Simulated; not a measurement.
# Rh2LuSi2, LDA +U: a self-consistent calculation at fixed positions

Program: an electronic-structure code (development build), plane waves with its own PAW datasets. The cell is strained, with displaced atoms. It was generated, and needn't be a real material.

## Input

Lengths are in Å, energies in eV and positions fractional. Keys for the starting density, mixing and convergence are left out.

```yaml
crystal:
  lattice:
    - [-0.020929, 3.991987, -0.024383]
    - [4.027442, -0.020929, -0.047357]
    - [2.061683, 2.015612, -4.976284]
  atoms:
    - { symbol: Rh, position: [0.763304, 0.290979, 0.482352] }
    - { symbol: Rh, position: [0.251401, 0.773524, 0.516818] }
    - { symbol: Lu, position: [0.002881, 0.988227, 0.005749] }
    - { symbol: Si, position: [0.397063, 0.322698, 0.273233] }
    - { symbol: Si, position: [0.62602, 0.642955, 0.695811] }
kpoints:
  mp_grid: { grid: [5, 5, 4], shift: [0.0, 0.5, 0.5] }
magnetization:
  spin_polarized: false
scf:
  occupations: { method: cold, width: 0.0101 }
  lower_state_search: "off"
hamiltonian:
  pseudopotentials: { kind: paw }
  xc: lda
  hubbard:
    projectors: all-electron-ortho-atomic
    sites: [{ species: Rh, l: d, u_eff: 3.14 }]
basis:
  ecutwfc: 420
```

## Result

- Free energy: -28267.3071 eV per cell, -5653.4614 eV per atom (its zero depends on the PAW datasets)
- Energy extrapolated to zero smearing: -28267.3071 eV per cell
- Valence electrons: 67
- k-points at the start of the run: 50
- Spin: not polarised

Electrons near each atom are the smooth valence density's integral over a sphere (radii in Å: Rh 1.40, Lu 1.40, Si 1.40). The spheres may overlap, only waves up to 11 Å⁻¹ are summed, and the values aren't ionic charges.

| Atom | Electrons |
|---|---|
| Rh 1 | 16.98 |
| Rh 2 | 17.09 |
| Lu 3 | 22.81 |
| Si 4 | 4.34 |
| Si 5 | 4.53 |

Eigenvalues of the Hubbard occupation matrices (for one spin):

- Rh 1 4d: 0.79 0.85 0.88 0.88 0.89
- Rh 2 4d: 0.79 0.85 0.88 0.89 0.90

Long-wave Fourier components of the smooth valence density, as its integral over the cell times exp(-iG·r), in electrons:

| h k l | d, Å | Re | Im |
|---|---|---|---|
| 0 0 1 | 4.939 | -8.27 | -0.96 |
| 0 1 1 | 3.760 | 15.4 | 0.49 |
| 1 0 1 | 3.717 | 19.3 | -1.15 |
| 0 1 0 | 3.698 | 15.8 | 1.49 |
| 1 0 0 | 3.685 | 17.4 | -0.20 |
| 1 -1 0 | 2.850 | -2.14 | -5.14 |
| 1 1 1 | 2.820 | -1.59 | 5.65 |
| 0 1 2 | 2.579 | 19.6 | -0.20 |
| 1 0 2 | 2.556 | 13.3 | -1.12 |
| 1 0 -1 | 2.525 | 13.6 | 0.26 |
| 0 1 -1 | 2.520 | 19.2 | 1.11 |
| 1 -1 -1 | 2.477 | 32.7 | 1.90 |
| 1 1 2 | 2.476 | 31.9 | -4.66 |
| 0 0 2 | 2.470 | 31.3 | -1.19 |

This state isn't known to be the ground state.
